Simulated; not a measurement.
# Ca2Eu2Se2, a composed functional: a self-consistent calculation at fixed positions

Program: an electronic-structure code (development build), plane waves with its own PAW datasets. The cell is a known structure type with other elements put in, at an estimated volume. It was generated, and needn't be a real material.

## Input

Lengths are in Å, energies in eV and positions fractional. Keys for the starting density, mixing and convergence are left out.

```yaml
crystal:
  lattice:
    - [4.77451, 0.0, 0.0]
    - [0.0, 4.77451, 0.0]
    - [0.0, 0.0, 7.653803]
  atoms:
    - { symbol: Ca, position: [0.75, 0.25, 0.0] }
    - { symbol: Ca, position: [0.25, 0.75, 0.0] }
    - { symbol: Eu, position: [0.25, 0.25, 0.6453] }
    - { symbol: Eu, position: [0.75, 0.75, 0.3547] }
    - { symbol: Se, position: [0.25, 0.25, 0.1996] }
    - { symbol: Se, position: [0.75, 0.75, 0.8004] }
kpoints:
  mp_grid: { grid: [4, 4, 3], shift: [0.5, 0.5, 0.5] }
magnetization:
  spin_polarized: false
scf:
  occupations: { method: fermi_dirac, width: 0.0267 }
  lower_state_search: standard
hamiltonian:
  pseudopotentials: { kind: paw }
  xc: { exchange: r2scan, correlation: pbesol }
total_charge: -1
basis:
  ecutwfc: 500
```

## Result

- Free energy: -32180.8419 eV per cell, -5363.4737 eV per atom (its zero depends on the PAW datasets)
- Energy extrapolated to zero smearing: -32180.8173 eV per cell
- Valence electrons: 87
- k-points at the start of the run: 24 (the crystal's symmetry wasn't imposed)
- Spin: not polarised

Electrons near each atom are the smooth valence density's integral over a sphere (radii in Å: Ca 1.40, Eu 1.40, Se 1.40). The spheres may overlap, only waves up to 11 Å⁻¹ are summed, and the values aren't ionic charges.

| Atom | Electrons |
|---|---|
| Ca 1 | 8.68 |
| Ca 2 | 8.68 |
| Eu 3 | 14.75 |
| Eu 4 | 14.75 |
| Se 5 | 15.20 |
| Se 6 | 15.20 |

Long-wave Fourier components of the smooth valence density, as its integral over the cell times exp(-iG·r), in electrons:

| h k l | d, Å | Re | Im |
|---|---|---|---|
| 0 0 1 | 7.654 | 8.42 | 0.00 |
| 0 1 1 | 4.051 | -5.39 | 0.00 |
| 0 1 -1 | 4.051 | 5.39 | 0.00 |
| 1 0 1 | 4.051 | -5.39 | 0.00 |
| 1 0 -1 | 4.051 | 5.39 | 0.00 |
| 0 0 2 | 3.827 | -12.1 | 0.00 |
| 1 1 0 | 3.376 | -32.4 | -0.02 |
| 1 -1 0 | 3.376 | 32.4 | 0.02 |
| 1 1 1 | 3.089 | 16.3 | 0.03 |
| 1 1 -1 | 3.089 | 16.3 | 0.03 |
| 1 -1 1 | 3.089 | -16.3 | 0.01 |
| 1 -1 -1 | 3.089 | -16.3 | 0.01 |
| 0 1 2 | 2.986 | -31.4 | -0.02 |
| 0 1 -2 | 2.986 | 31.4 | 0.02 |

This state isn't known to be the ground state.
